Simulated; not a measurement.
# Nb2Cu2Be8Rb4F6FeSn, r2SCAN: a self-consistent calculation at fixed positions

Program: an electronic-structure code (development build), plane waves with its own PAW datasets. The cell is a stack of two films. It was generated, and needn't be a real material.

## Input

Lengths are in Å, energies in eV and positions fractional. Keys for the starting density, mixing and convergence are left out.

```yaml
crystal:
  lattice:
    - [5.056805, -0.001473, -0.000412]
    - [-2.526878, -5.222955, -0.013367]
    - [-0.001356, 0.043224, 16.683842]
  atoms:
    - { symbol: Nb, position: [0.065146, 0.821276, 0.039617], spin: 1.0 }
    - { symbol: Nb, position: [0.566708, 0.318547, 0.397499], spin: 1.0 }
    - { symbol: Cu, position: [0.552556, 0.809734, 0.036046], spin: 1.0 }
    - { symbol: Cu, position: [0.06914, 0.321625, 0.394719], spin: 1.0 }
    - { symbol: Be, position: [0.892044, 0.998563, 0.677413] }
    - { symbol: Be, position: [0.213966, 0.617357, 0.673965] }
    - { symbol: Be, position: [0.197401, 0.616394, 0.117553] }
    - { symbol: Be, position: [0.913563, 0.009504, 0.119041] }
    - { symbol: Be, position: [0.218063, 0.115061, 0.470024] }
    - { symbol: Be, position: [0.894728, 0.512344, 0.46942] }
    - { symbol: Be, position: [0.408833, 0.513662, 0.318412] }
    - { symbol: Be, position: [0.708204, 0.111024, 0.317632] }
    - { symbol: Rb, position: [0.567121, 0.322143, 0.139743] }
    - { symbol: Rb, position: [0.551707, 0.315705, 0.649447] }
    - { symbol: Rb, position: [0.046078, 0.805826, 0.291414] }
    - { symbol: Rb, position: [0.55426, 0.814269, 0.495531] }
    - { symbol: F, position: [0.8485, 0.033701, 0.767891] }
    - { symbol: F, position: [0.075908, 0.646595, 0.764161] }
    - { symbol: F, position: [0.460286, 0.432272, 0.766945] }
    - { symbol: F, position: [0.058874, 0.032477, 0.881954] }
    - { symbol: F, position: [0.864058, 0.446875, 0.888039] }
    - { symbol: F, position: [0.461121, 0.660608, 0.88838] }
    - { symbol: Fe, position: [0.457997, 0.043507, 0.827839], spin: 4.0 }
    - { symbol: Sn, position: [0.118582, 0.372861, 0.948936] }
kpoints:
  mp_grid: { grid: [4, 4, 1], shift: [0.0, 0.5, 0.5] }
magnetization:
  spin_polarized: true
scf:
  occupations: { method: fermi_dirac }
hamiltonian:
  pseudopotentials: { kind: paw }
  xc: r2scan
basis:
  ecutwfc: 500
```

## Result

- Free energy: -51606.7730 eV per cell, -2150.2822 eV per atom (its zero depends on the PAW datasets)
- Energy extrapolated to zero smearing: -51606.5830 eV per cell
- Valence electrons: 188
- k-points at the start of the run: 8
- Spin: collinear
- Total spin moment of the cell: about 8.0 μB

Electrons near each atom are the smooth valence density's integral over a sphere (radii in Å: Nb 1.40, Cu 1.40, Be 1.31, Rb 1.40, F 0.96, Fe 1.40, Sn 1.40). The spheres may overlap, only waves up to 11 Å⁻¹ are summed, and the values aren't ionic charges. The spin moments are the program's own, from other spheres that don't overlap.

| Atom | Electrons | Spin moment, μB |
|---|---|---|
| Nb 1 | 11.65 | 0.95 |
| Nb 2 | 12.15 | 0.34 |
| Cu 3 | 18.74 | 0.09 |
| Cu 4 | 19.18 | 0.08 |
| Be 5 | 2.30 | 0.00 |
| Be 6 | 1.71 | 0.00 |
| Be 7 | 2.06 | 0.09 |
| Be 8 | 2.03 | 0.07 |
| Be 9 | 2.10 | 0.03 |
| Be 10 | 2.31 | 0.04 |
| Be 11 | 2.06 | 0.04 |
| Be 12 | 1.95 | 0.05 |
| Rb 13 | 7.56 | 0.04 |
| Rb 14 | 7.64 | 0.00 |
| Rb 15 | 7.57 | 0.01 |
| Rb 16 | 7.56 | 0.01 |
| F 17 | 6.75 | 0.02 |
| F 18 | 6.69 | 0.01 |
| F 19 | 6.70 | 0.03 |
| F 20 | 6.70 | 0.06 |
| F 21 | 6.78 | 0.03 |
| F 22 | 6.70 | 0.03 |
| Fe 23 | 14.59 | 3.44 |
| Sn 24 | 12.53 | 0.01 |

Long-wave Fourier components of the smooth valence density, as its integral over the cell times exp(-iG·r), in electrons:

| h k l | d, Å | Re | Im |
|---|---|---|---|
| 0 0 1 | 16.684 | 29.1 | 14.4 |
| 0 0 2 | 8.342 | 15.6 | 46.8 |
| 0 0 3 | 5.561 | 7.49 | -38.9 |
| 0 1 0 | 5.224 | -3.22 | -7.78 |
| 0 1 -1 | 4.992 | 13.2 | 23.3 |
| 0 1 1 | 4.978 | 12.3 | 36.3 |
| 1 0 0 | 4.553 | -7.87 | -6.50 |
| 1 -1 0 | 4.551 | -5.64 | 11.7 |
| 0 1 -2 | 4.438 | -30.2 | 21.1 |
| 0 1 2 | 4.417 | 24.7 | 5.57 |
| 1 0 -1 | 4.395 | -4.76 | 6.21 |
| 1 -1 1 | 4.393 | -2.78 | 1.56 |
| 1 0 1 | 4.389 | -2.10 | -15.2 |
| 1 -1 -1 | 4.388 | -4.02 | 11.3 |

This state isn't known to be the ground state.
